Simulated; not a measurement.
# Si2As2Ta2, HSE06: a self-consistent calculation at fixed positions

Program: an electronic-structure code (development build), plane waves with its own PAW datasets. The cell is strained, with displaced atoms. It was generated, and needn't be a real material.

## Input

Lengths are in Å, energies in eV and positions fractional. Keys for the starting density, mixing and convergence are left out.

```yaml
crystal:
  lattice:
    - [3.421476, -0.011837, 0.000736]
    - [-0.011837, 3.449245, 0.048287]
    - [0.001652, 0.10843, 7.750571]
  atoms:
    - { symbol: Si, position: [0.026165, 0.037529, 0.024377] }
    - { symbol: Si, position: [0.557575, 0.532738, 0.046308] }
    - { symbol: As, position: [0.504598, 0.989419, 0.667372] }
    - { symbol: As, position: [0.922222, 0.444865, 0.407403] }
    - { symbol: Ta, position: [0.528796, 0.03767, 0.232613] }
    - { symbol: Ta, position: [0.973592, 0.446008, 0.745879] }
kpoints:
  mp_grid: { grid: [4, 3, 2], shift: [0, 0, 0] }
magnetization:
  spin_polarized: false
scf:
  occupations: { method: fermi_dirac }
hamiltonian:
  pseudopotentials: { kind: paw }
  xc: hse06
basis:
  ecutwfc: 420
```

## Result

The hybrid ran on the mesh above. Its free energy and density were then corrected to a 5×5×3 mesh, by adding the change that a PBE run showed between the two meshes.

- Free energy: -30851.6150 eV per cell, -5141.9358 eV per atom (its zero depends on the PAW datasets)
- Valence electrons: 64
- k-points at the start of the run: 14
- Spin: not polarised

Electrons near each atom are the smooth valence density's integral over a sphere (radii in Å: Si 1.40, As 1.40, Ta 1.40). The spheres may overlap, only waves up to 11 Å⁻¹ are summed, and the values aren't ionic charges.

| Atom | Electrons |
|---|---|
| Si 1 | 4.27 |
| Si 2 | 4.41 |
| As 3 | 14.58 |
| As 4 | 14.30 |
| Ta 5 | 12.03 |
| Ta 6 | 11.59 |

Long-wave Fourier components of the smooth valence density, as its integral over the cell times exp(-iG·r), in electrons:

| h k l | d, Å | Re | Im |
|---|---|---|---|
| 0 0 1 | 7.748 | -11.1 | 3.00 |
| 0 0 2 | 3.874 | -14.6 | -3.34 |
| 0 1 0 | 3.448 | 0.92 | -7.49 |
| 1 0 0 | 3.421 | -1.23 | 8.45 |
| 0 1 1 | 3.184 | 2.24 | 3.52 |
| 1 0 1 | 3.131 | -0.76 | -4.02 |
| 1 0 -1 | 3.129 | -6.00 | -3.63 |
| 0 1 -1 | 3.118 | 5.80 | 1.10 |
| 0 1 2 | 2.612 | -4.96 | -14.9 |
| 0 0 3 | 2.583 | 10.1 | -10.1 |
| 1 0 2 | 2.565 | 4.41 | 15.9 |
| 1 0 -2 | 2.564 | 11.0 | -16.4 |
| 0 1 -2 | 2.541 | -10.8 | 17.6 |
| 1 -1 0 | 2.437 | -25.9 | 0.14 |

This state isn't known to be the ground state.
